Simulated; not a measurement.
# TmGa2, PBE: a self-consistent calculation at fixed positions

Program: an electronic-structure code (development build), plane waves with its own PAW datasets. The cell is a known structure type with other elements put in, then strained and with its atoms displaced. It was generated, and needn't be a real material.

## Input

Lengths are in Å, energies in eV and positions fractional. Keys for the starting density, mixing and convergence are left out.

```yaml
crystal:
  lattice:
    - [4.159683, -0.000258, 0.013539]
    - [-2.080065, 3.588937, -0.009177]
    - [0.013264, -0.002724, 4.062618]
  atoms:
    - { symbol: Tm, position: [0.142858, 0.030259, 0.053562] }
    - { symbol: Ga, position: [0.380205, 0.748678, 0.532795] }
    - { symbol: Ga, position: [0.67128, 0.348402, 0.490592] }
kpoints:
  mp_grid: { grid: [5, 5, 5], shift: [0.0, 0.0, 0.5] }
magnetization:
  spin_polarized: false
scf:
  occupations: { method: fermi_dirac }
  lower_state_search: "off"
hamiltonian:
  pseudopotentials: { kind: paw }
  xc: pbe
basis:
  ecutwfc: 420
```

## Result

- Free energy: -20477.8037 eV per cell, -6825.9346 eV per atom (its zero depends on the PAW datasets)
- Energy extrapolated to zero smearing: -20477.6154 eV per cell
- Valence electrons: 49
- k-points at the start of the run: 63
- Spin: not polarised

Electrons near each atom are the smooth valence density's integral over a sphere (radii in Å: Tm 1.40, Ga 1.40). The spheres may overlap, only waves up to 11 Å⁻¹ are summed, and the values aren't ionic charges.

| Atom | Electrons |
|---|---|
| Tm 1 | 20.94 |
| Ga 2 | 12.45 |
| Ga 3 | 12.47 |

Long-wave Fourier components of the smooth valence density, as the integral over the cell of the density times exp(-iG·r), in electrons:

| h k l | d, Å | Re | Im |
|---|---|---|---|
| 0 0 1 | 4.063 | -3.49 | -4.54 |
| 1 -1 0 | 3.599 | 1.93 | -12.9 |
| 1 0 0 | 3.599 | -1.30 | -11.6 |
| 0 1 0 | 3.589 | 11.1 | -1.42 |
| 1 -1 1 | 2.703 | 15.1 | -12.2 |
| 1 0 1 | 2.700 | 16.7 | -16.7 |
| 0 1 -1 | 2.691 | 21.7 | 0.46 |
| 0 1 1 | 2.688 | 15.5 | -8.52 |
| 1 0 -1 | 2.687 | 21.0 | -8.57 |
| 1 -1 -1 | 2.686 | 24.9 | -2.85 |
| 2 -1 0 | 2.080 | 13.7 | -12.3 |
| 1 -2 0 | 2.074 | 22.6 | -0.14 |
| 1 1 0 | 2.074 | 17.4 | -16.7 |
| 0 0 2 | 2.031 | 22.6 | -9.32 |

This state isn't known to be the ground state. Spin polarisation was switched off, and a magnetic state may lie much lower.
